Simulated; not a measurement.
# C2Cs2, a composed functional: a self-consistent calculation at fixed positions

Program: an electronic-structure code (development build), plane waves with its own PAW datasets. The cell is disordered. It was generated, and needn't be a real material.

## Input

Lengths are in Å, energies in eV and positions fractional. Keys for the starting density, mixing and convergence are left out.

```yaml
crystal:
  lattice:
    - [4.871756, -0.088573, -0.09227]
    - [0.839009, 5.670838, 0.410973]
    - [0.54193, -0.595119, 5.669278]
  atoms:
    - { symbol: C, position: [0.749784, 0.923112, 0.973233] }
    - { symbol: C, position: [0.751889, 0.498911, 0.379466] }
    - { symbol: Cs, position: [0.232054, 0.878707, 0.338686] }
    - { symbol: Cs, position: [0.010022, 0.395877, 0.860291] }
kpoints:
  mp_grid: { grid: [4, 3, 3], shift: [0.5, 0.5, 0.0] }
magnetization:
  spin_polarized: false
scf:
  occupations: { method: fermi_dirac }
  lower_state_search: "off"
hamiltonian:
  pseudopotentials: { kind: paw }
  xc:
    exchange: { pbe: { weight: 1.0, kappa: 0.64, mu: 0.1455 } }
    correlation: { pbe: { weight: 1.0, beta: 0.0866 } }
basis:
  ecutwfc: 420
```

## Result

- Free energy: -11656.0278 eV per cell, -2914.0069 eV per atom (its zero depends on the PAW datasets)
- Energy extrapolated to zero smearing: -11655.8846 eV per cell
- Valence electrons: 26
- k-points at the start of the run: 18
- Spin: not polarised

Electrons near each atom are the smooth valence density's integral over a sphere (radii in Å: C 1.06, Cs 1.40). The spheres may overlap, only waves up to 11 Å⁻¹ are summed, and the values aren't ionic charges.

| Atom | Electrons |
|---|---|
| C 1 | 3.02 |
| C 2 | 3.02 |
| Cs 3 | 6.68 |
| Cs 4 | 6.68 |

Long-wave Fourier components of the smooth valence density, as its integral over the cell times exp(-iG·r), in electrons:

| h k l | d, Å | Re | Im |
|---|---|---|---|
| 0 0 1 | 5.707 | 1.61 | -2.40 |
| 0 1 0 | 5.699 | -0.83 | 2.17 |
| 1 0 0 | 4.818 | 6.29 | 0.72 |
| 0 1 -1 | 4.090 | -4.25 | 1.13 |
| 0 1 1 | 3.977 | 5.21 | -5.38 |
| 1 1 0 | 3.937 | -1.70 | -5.83 |
| 1 0 1 | 3.837 | 0.54 | 5.87 |
| 1 0 -1 | 3.543 | 4.03 | -0.03 |
| 1 -1 0 | 3.466 | -4.05 | -0.83 |
| 1 1 1 | 3.314 | -6.95 | -0.94 |
| 1 1 -1 | 3.172 | -1.87 | 8.16 |
| 1 -1 1 | 3.067 | -5.03 | 6.19 |
| 1 -1 -1 | 2.869 | 5.50 | 5.54 |
| 0 0 2 | 2.853 | 0.37 | 7.73 |

This state isn't known to be the ground state.
